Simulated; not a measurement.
# Fe2O6Ba2, r2SCAN: a self-consistent calculation at fixed positions

Program: an electronic-structure code (development build), plane waves with its own PAW datasets. The cell matches entry 4124844 of the Crystallography Open Database, at 1.016 times its volume per atom.

## Input

Lengths are in Å, energies in eV and positions fractional. Keys for the starting density, mixing and convergence are left out.

```yaml
crystal:
  lattice:
    - [4.04170836, 4.04170836, 0.0]
    - [0.0, 4.04170836, 4.04170836]
    - [4.04170836, 0.0, 4.04170836]
  atoms:
    - { symbol: Fe, position: [0.25, 0.25, 0.25], spin: 4.0 }
    - { symbol: Fe, position: [0.75, 0.75, 0.75], spin: -4.0 }
    - { symbol: O, position: [0.0, 0.5, 0.5] }
    - { symbol: O, position: [0.5, 0.0, 0.0] }
    - { symbol: O, position: [0.0, 0.5, 0.0] }
    - { symbol: O, position: [0.5, 0.0, 0.5] }
    - { symbol: O, position: [0.0, 0.0, 0.5] }
    - { symbol: O, position: [0.5, 0.5, 0.0] }
    - { symbol: Ba, position: [0.0, 0.0, 0.0] }
    - { symbol: Ba, position: [0.5, 0.5, 0.5] }
kpoints:
  mp_grid: { grid: [4, 4, 4], shift: [0.0, 0.0, 0.0] }
magnetization:
  spin_polarized: true
scf:
  occupations: { method: fermi_dirac }
hamiltonian:
  pseudopotentials: { kind: paw }
  xc: r2scan
basis:
  ecutwfc: 500
```

## Result

- Free energy: -24318.2323 eV per cell, -2431.8232 eV per atom (its zero depends on the PAW datasets)
- Energy extrapolated to zero smearing: -24318.1962 eV per cell
- Valence electrons: 88
- k-points at the start of the run: 8
- Spin: collinear
- Total spin moment of the cell: about -8.1 μB

Electrons near each atom are the smooth valence density's integral over a sphere (radii in Å: Fe 1.40, O 0.95, Ba 1.40). The spheres may overlap, only waves up to 11 Å⁻¹ are summed, and the values aren't ionic charges. The spin moments are the program's own, from other spheres that don't overlap.

| Atom | Electrons | Spin moment, μB |
|---|---|---|
| Fe 1 | 15.75 | -3.40 |
| Fe 2 | 15.75 | -3.40 |
| O 3 | 5.64 | -0.12 |
| O 4 | 5.64 | -0.12 |
| O 5 | 5.64 | -0.12 |
| O 6 | 5.64 | -0.12 |
| O 7 | 5.64 | -0.12 |
| O 8 | 5.64 | -0.12 |
| Ba 9 | 7.41 | -0.01 |
| Ba 10 | 7.41 | -0.01 |

Long-wave Fourier components of the smooth valence density, as its integral over the cell times exp(-iG·r), in electrons:

| h k l | d, Å | Re | Im |
|---|---|---|---|
| 0 1 1 | 4.042 | -25.2 | 0.00 |
| 1 0 1 | 4.042 | -25.2 | 0.00 |
| 1 1 0 | 4.042 | -25.2 | 0.00 |
| 0 1 -1 | 2.858 | 19.1 | 0.00 |
| 1 0 -1 | 2.858 | 19.1 | 0.00 |
| 1 1 2 | 2.858 | 19.1 | 0.00 |
| 1 2 1 | 2.858 | 19.1 | 0.00 |
| 1 -1 0 | 2.858 | 19.1 | 0.00 |
| 2 1 1 | 2.858 | 19.1 | 0.00 |
| 0 0 2 | 2.333 | 6.61 | 0.00 |
| 0 2 0 | 2.333 | 6.61 | 0.00 |
| 2 0 0 | 2.333 | 6.61 | 0.00 |
| 2 2 2 | 2.333 | 6.61 | 0.00 |
| 0 2 2 | 2.021 | 37.1 | 0.00 |

This state isn't known to be the ground state.
